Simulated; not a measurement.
# KHo3, PBE: a self-consistent calculation at fixed positions

Program: an electronic-structure code (development build), plane waves with its own PAW datasets. The cell is disordered. It was generated, and needn't be a real material.

## Input

Lengths are in Å, energies in eV and positions fractional. Keys for the starting density, mixing and convergence are left out.

```yaml
crystal:
  lattice:
    - [5.296983, -1.026738, 0.521924]
    - [-0.20799, 4.476534, -3.837615]
    - [0.295598, 1.655834, 3.981714]
  atoms:
    - { symbol: K, position: [0.876732, 0.684377, 0.646319] }
    - { symbol: Ho, position: [0.011278, 0.150894, 0.368679] }
    - { symbol: Ho, position: [0.450998, 0.760774, 0.220294] }
    - { symbol: Ho, position: [0.508699, 0.206722, 0.926346] }
kpoints:
  mp_grid: { grid: [4, 4, 5], shift: [0.5, 0.0, 0.5] }
magnetization:
  spin_polarized: false
scf:
  occupations: { method: fermi_dirac }
  lower_state_search: "off"
hamiltonian:
  pseudopotentials: { kind: paw }
  xc: pbe
basis:
  ecutwfc: 420
```

## Result

- Free energy: -35486.2457 eV per cell, -8871.5614 eV per atom (its zero depends on the PAW datasets)
- Energy extrapolated to zero smearing: -35485.2434 eV per cell
- Valence electrons: 72
- k-points at the start of the run: 40
- Spin: not polarised

Electrons near each atom are the smooth valence density's integral over a sphere (radii in Å: K 1.40, Ho 1.40). The spheres may overlap, only waves up to 11 Å⁻¹ are summed, and the values aren't ionic charges.

| Atom | Electrons |
|---|---|
| K 1 | 7.99 |
| Ho 2 | 19.00 |
| Ho 3 | 19.04 |
| Ho 4 | 19.04 |

Long-wave Fourier components of the smooth valence density, as its integral over the cell times exp(-iG·r), in electrons:

| h k l | d, Å | Re | Im |
|---|---|---|---|
| 0 1 0 | 5.461 | 13.6 | -7.34 |
| 1 0 0 | 5.261 | -11.9 | -0.69 |
| 1 -1 0 | 4.309 | 1.47 | 6.34 |
| 0 0 1 | 4.108 | 2.70 | -15.5 |
| 0 1 -1 | 3.893 | -9.13 | 2.51 |
| 1 1 0 | 3.421 | 2.83 | -10.3 |
| 1 -1 1 | 3.420 | 19.2 | -16.6 |
| 1 0 1 | 3.252 | -35.5 | -2.07 |
| 1 0 -1 | 3.224 | -18.8 | -1.31 |
| 1 1 -1 | 2.902 | 24.2 | 28.7 |
| 0 1 1 | 2.892 | 6.43 | -10.8 |
| 0 2 0 | 2.731 | -30.5 | -20.3 |
| 1 -2 0 | 2.686 | 14.0 | 10.7 |
| 0 2 -1 | 2.675 | -5.73 | -3.31 |

This state isn't known to be the ground state.
